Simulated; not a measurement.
# Li3OsN, PBE: a self-consistent calculation at fixed positions

Program: an electronic-structure code (development build), plane waves with its own PAW datasets. The cell is a known structure type with other elements put in, then strained and with its atoms displaced. It was generated, and needn't be a real material.

## Input

Lengths are in Å, energies in eV and positions fractional. Keys for the starting density, mixing and convergence are left out.

```yaml
crystal:
  lattice:
    - [3.761649, 0.039811, -0.015318]
    - [0.039811, 3.747228, 0.046342]
    - [-0.015318, 0.046342, 3.818422]
  atoms:
    - { symbol: Li, position: [0.517776, 0.055593, 0.983732] }
    - { symbol: Li, position: [0.021944, 0.495891, 0.973239] }
    - { symbol: Li, position: [0.974992, 0.029627, 0.526363] }
    - { symbol: Os, position: [0.532788, 0.521568, 0.513497] }
    - { symbol: "N", position: [0.998297, 0.972921, 0.005087] }
kpoints:
  mp_grid: { grid: [5, 5, 5], shift: [0.0, 0.0, 0.5] }
magnetization:
  spin_polarized: false
scf:
  occupations: { method: fermi_dirac }
  lower_state_search: "off"
hamiltonian:
  pseudopotentials: { kind: paw }
  xc: pbe
basis:
  ecutwfc: 420
```

## Result

- Free energy: -12378.1484 eV per cell, -2475.6297 eV per atom (its zero depends on the PAW datasets)
- Energy extrapolated to zero smearing: -12378.0449 eV per cell
- Valence electrons: 30
- k-points at the start of the run: 63
- Spin: not polarised

Electrons near each atom are the smooth valence density's integral over a sphere (radii in Å: Li 1.40, Os 1.40, N 1.02). The spheres may overlap, only waves up to 11 Å⁻¹ are summed, and the values aren't ionic charges.

| Atom | Electrons |
|---|---|
| Li 1 | 3.92 |
| Li 2 | 4.01 |
| Li 3 | 3.91 |
| Os 4 | 14.47 |
| N 5 | 4.63 |

Long-wave Fourier components of the smooth valence density, as its integral over the cell times exp(-iG·r), in electrons:

| h k l | d, Å | Re | Im |
|---|---|---|---|
| 0 0 1 | 3.817 | -4.89 | 1.79 |
| 1 0 0 | 3.761 | -4.65 | 2.59 |
| 0 1 0 | 3.746 | -4.96 | 0.92 |
| 0 1 1 | 2.707 | 9.25 | -1.50 |
| 1 0 -1 | 2.691 | 9.30 | -1.57 |
| 1 1 0 | 2.683 | 8.96 | -1.17 |
| 1 0 1 | 2.668 | 8.88 | -2.27 |
| 0 1 -1 | 2.641 | 8.84 | -0.25 |
| 1 -1 0 | 2.626 | 8.91 | -0.57 |
| 1 1 1 | 2.207 | -7.87 | 3.68 |
| 1 -1 -1 | 2.187 | -8.16 | -0.85 |
| 1 1 -1 | 2.183 | -7.94 | 3.08 |
| 1 -1 1 | 2.140 | -8.08 | -0.32 |
| 0 0 2 | 1.909 | 10.6 | -0.58 |

This state isn't known to be the ground state.
